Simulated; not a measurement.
# N2Fe2Cr2, a composed functional: a self-consistent calculation at fixed positions

Program: an electronic-structure code (development build), plane waves with its own PAW datasets. The cell is a known structure type with other elements put in, at an estimated volume. It was generated, and needn't be a real material.

## Input

Lengths are in Å, energies in eV and positions fractional. Keys for the starting density, mixing and convergence are left out.

```yaml
crystal:
  lattice:
    - [2.91218789, 0.0, 0.0]
    - [0.0, 2.91218789, 0.0]
    - [0.0, 0.0, 7.08724974]
  atoms:
    - { symbol: "N", position: [0.0, 0.5, 0.35] }
    - { symbol: "N", position: [0.5, 0.0, 0.65] }
    - { symbol: Fe, position: [0.0, 0.5, 0.669] }
    - { symbol: Fe, position: [0.5, 0.0, 0.331] }
    - { symbol: Cr, position: [0.0, 0.5, 0.088] }
    - { symbol: Cr, position: [0.5, 0.0, 0.912] }
kpoints:
  mp_grid: { grid: [6, 6, 3], shift: [0.5, 0.5, 0.0] }
magnetization:
  spin_polarized: false
scf:
  occupations: { method: fermi_dirac }
  lower_state_search: "off"
hamiltonian:
  pseudopotentials: { kind: paw }
  xc: { exchange: { rpw86: 0.79, pbe: 0.21 }, correlation: pbe }
basis:
  ecutwfc: 420
```

## Result

- Free energy: -16567.2732 eV per cell, -2761.2122 eV per atom (its zero depends on the PAW datasets)
- Energy extrapolated to zero smearing: -16567.1031 eV per cell
- Valence electrons: 70
- k-points at the start of the run: 12
- Spin: not polarised

Electrons near each atom are the smooth valence density's integral over a sphere (radii in Å: N 1.02, Fe 1.40, Cr 1.40). The spheres may overlap, only waves up to 11 Å⁻¹ are summed, and the values aren't ionic charges.

| Atom | Electrons |
|---|---|
| N 1 | 4.96 |
| N 2 | 4.96 |
| Fe 3 | 16.08 |
| Fe 4 | 16.08 |
| Cr 5 | 14.17 |
| Cr 6 | 14.17 |

Long-wave Fourier components of the smooth valence density, as its integral over the cell times exp(-iG·r), in electrons:

| h k l | d, Å | Re | Im |
|---|---|---|---|
| 0 0 1 | 7.087 | 1.98 | 0.00 |
| 0 0 2 | 3.544 | -6.04 | 0.00 |
| 0 1 1 | 2.694 | 0.00 | -4.67 |
| 0 1 -1 | 2.694 | 0.00 | 4.67 |
| 1 0 1 | 2.694 | 0.00 | 4.67 |
| 1 0 -1 | 2.694 | 0.00 | -4.67 |
| 0 0 3 | 2.362 | 23.1 | 0.00 |
| 0 1 2 | 2.250 | 0.00 | 24.4 |
| 0 1 -2 | 2.250 | 0.00 | -24.4 |
| 1 0 2 | 2.250 | 0.00 | -24.4 |
| 1 0 -2 | 2.250 | 0.00 | 24.4 |
| 1 1 0 | 2.059 | -35.2 | 0.00 |
| 1 -1 0 | 2.059 | -35.2 | 0.00 |
| 1 1 1 | 1.977 | -0.59 | 0.00 |

This state isn't known to be the ground state.
